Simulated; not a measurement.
# Cr2Sb4Cu5Mg5, PBE: a self-consistent calculation at fixed positions

Program: an electronic-structure code (development build), plane waves with its own PAW datasets. The cell is a stack of two films. It was generated, and needn't be a real material.

## Input

Lengths are in Å, energies in eV and positions fractional. Keys for the starting density, mixing and convergence are left out.

```yaml
crystal:
  lattice:
    - [5.830747, 0.024078, -0.004679]
    - [0.013614, 3.220362, -0.00844]
    - [-0.013591, -0.043362, 16.670156]
  atoms:
    - { symbol: Cr, position: [0.182103, 0.287224, 0.04159] }
    - { symbol: Cr, position: [0.642176, 0.725911, 0.279268] }
    - { symbol: Sb, position: [0.517142, 0.259749, 0.122568] }
    - { symbol: Sb, position: [0.791625, 0.211191, 0.416982] }
    - { symbol: Sb, position: [0.310904, 0.672582, 0.362818] }
    - { symbol: Sb, position: [0.024909, 0.775275, 0.199234] }
    - { symbol: Cu, position: [0.28205, 0.840073, 0.539953] }
    - { symbol: Cu, position: [0.793046, 0.838448, 0.647388] }
    - { symbol: Cu, position: [0.273483, 0.893155, 0.747516] }
    - { symbol: Cu, position: [0.796664, 0.859934, 0.846831] }
    - { symbol: Cu, position: [0.303156, 0.845166, 0.942052] }
    - { symbol: Mg, position: [0.82158, 0.350093, 0.541061] }
    - { symbol: Mg, position: [0.311142, 0.315572, 0.642221] }
    - { symbol: Mg, position: [0.788276, 0.370653, 0.737647] }
    - { symbol: Mg, position: [0.299501, 0.350865, 0.842495] }
    - { symbol: Mg, position: [0.789168, 0.340272, 0.950209] }
kpoints:
  mp_grid: { grid: [3, 6, 1], shift: [0.5, 0.5, 0.5] }
magnetization:
  spin_polarized: false
scf:
  occupations: { method: fermi_dirac }
  lower_state_search: "off"
hamiltonian:
  pseudopotentials: { kind: paw }
  xc: pbe
basis:
  ecutwfc: 420
```

## Result

- Free energy: -75425.3529 eV per cell, -4714.0846 eV per atom (its zero depends on the PAW datasets)
- Energy extrapolated to zero smearing: -75425.1203 eV per cell
- Valence electrons: 233
- k-points at the start of the run: 9
- Spin: not polarised

Electrons near each atom are the smooth valence density's integral over a sphere (radii in Å: Cr 1.40, Sb 1.40, Cu 1.40, Mg 1.40). The spheres may overlap, only waves up to 11 Å⁻¹ are summed, and the values aren't ionic charges.

| Atom | Electrons |
|---|---|
| Cr 1 | 13.30 |
| Cr 2 | 13.25 |
| Sb 3 | 13.11 |
| Sb 4 | 13.25 |
| Sb 5 | 13.10 |
| Sb 6 | 12.99 |
| Cu 7 | 18.31 |
| Cu 8 | 18.64 |
| Cu 9 | 18.62 |
| Cu 10 | 18.51 |
| Cu 11 | 18.65 |
| Mg 12 | 9.58 |
| Mg 13 | 9.32 |
| Mg 14 | 9.47 |
| Mg 15 | 9.44 |
| Mg 16 | 9.03 |

Long-wave Fourier components of the smooth valence density, as its integral over the cell times exp(-iG·r), in electrons:

| h k l | d, Å | Re | Im |
|---|---|---|---|
| 0 0 1 | 16.670 | 0.48 | 32.2 |
| 0 0 2 | 8.335 | -5.97 | 2.95 |
| 1 0 0 | 5.831 | -4.19 | -10.7 |
| 0 0 3 | 5.557 | 2.72 | 11.3 |
| 1 0 -1 | 5.506 | -4.83 | -20.4 |
| 1 0 1 | 5.501 | 1.66 | -7.55 |
| 1 0 -2 | 4.781 | 5.51 | -14.9 |
| 1 0 2 | 4.774 | -4.36 | -22.7 |
| 0 0 4 | 4.168 | -7.78 | 1.25 |
| 1 0 -3 | 4.026 | 0.29 | -8.16 |
| 1 0 3 | 4.019 | -14.7 | -2.27 |
| 1 0 -4 | 3.393 | 22.2 | -31.6 |
| 1 0 4 | 3.388 | -4.61 | -10.4 |
| 0 0 5 | 3.334 | 0.69 | 15.7 |

This state isn't known to be the ground state.
